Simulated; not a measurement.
# CeSb, r2SCAN +U: a self-consistent calculation at fixed positions

Program: an electronic-structure code (development build), plane waves with its own PAW datasets. The cell is a known structure type with other elements put in, at an estimated volume. It was generated, and needn't be a real material.

## Input

Lengths are in Å, energies in eV and positions fractional. Keys for the starting density, mixing and convergence are left out.

```yaml
crystal:
  lattice:
    - [0.0, 3.22732809, 3.22732809]
    - [3.22732809, 0.0, 3.22732809]
    - [3.22732809, 3.22732809, 0.0]
  atoms:
    - { symbol: Ce, position: [0.0, 0.0, 0.0], spin: 1.0 }
    - { symbol: Sb, position: [0.5, 0.5, 0.5] }
kpoints:
  mp_grid: { grid: [5, 5, 5], shift: [0.0, 0.0, 0.0] }
magnetization:
  spin_polarized: true
scf:
  occupations: { method: fermi_dirac, width: 0.0412 }
hamiltonian:
  pseudopotentials: { kind: paw }
  xc: r2scan
  hubbard:
    sites: [{ species: Ce, l: f, u_eff: 3.21 }]
    projectors: all-electron-ortho-atomic
basis:
  ecutwfc: 500
```

## Result

- Free energy: -13091.3887 eV per cell, -6545.6944 eV per atom (its zero depends on the PAW datasets)
- Energy extrapolated to zero smearing: -13091.3881 eV per cell
- Valence electrons: 27
- k-points at the start of the run: 10
- Spin: collinear
- Total spin moment of the cell: about 1.0 μB

Electrons near each atom are the smooth valence density's integral over a sphere (radii in Å: Ce 1.40, Sb 1.40). The spheres may overlap, only waves up to 11 Å⁻¹ are summed, and the values aren't ionic charges. The spin moments are the program's own, from other spheres that don't overlap.

| Atom | Electrons | Spin moment, μB |
|---|---|---|
| Ce 1 | 9.24 | 1.01 |
| Sb 2 | 13.30 | -0.02 |

Eigenvalues of the Hubbard occupation matrices (spin up; spin down):

- Ce 1 4f: 0.00 0.00 0.00 0.01 0.01 0.01 1.00; 0.00 0.00 0.00 0.00 0.01 0.01 0.01

Long-wave Fourier components of the smooth valence density, as its integral over the cell times exp(-iG·r), in electrons:

| h k l | d, Å | Re | Im |
|---|---|---|---|
| 0 0 1 | 3.727 | -4.37 | 0.00 |
| 0 1 0 | 3.727 | -4.37 | 0.00 |
| 1 0 0 | 3.727 | -4.37 | 0.00 |
| 1 1 1 | 3.727 | -4.37 | 0.00 |
| 0 1 1 | 3.227 | 14.6 | 0.00 |
| 1 0 1 | 3.227 | 14.6 | 0.00 |
| 1 1 0 | 3.227 | 14.6 | 0.00 |
| 0 1 -1 | 2.282 | 9.28 | 0.00 |
| 1 0 -1 | 2.282 | 9.28 | 0.00 |
| 1 1 2 | 2.282 | 9.28 | 0.00 |
| 1 2 1 | 2.282 | 9.28 | 0.00 |
| 1 -1 0 | 2.282 | 9.28 | 0.00 |
| 2 1 1 | 2.282 | 9.28 | 0.00 |
| 1 1 -1 | 1.946 | -4.17 | 0.00 |

This state isn't known to be the ground state. An open f shell has many self-consistent states, and a run often ends in a higher one.
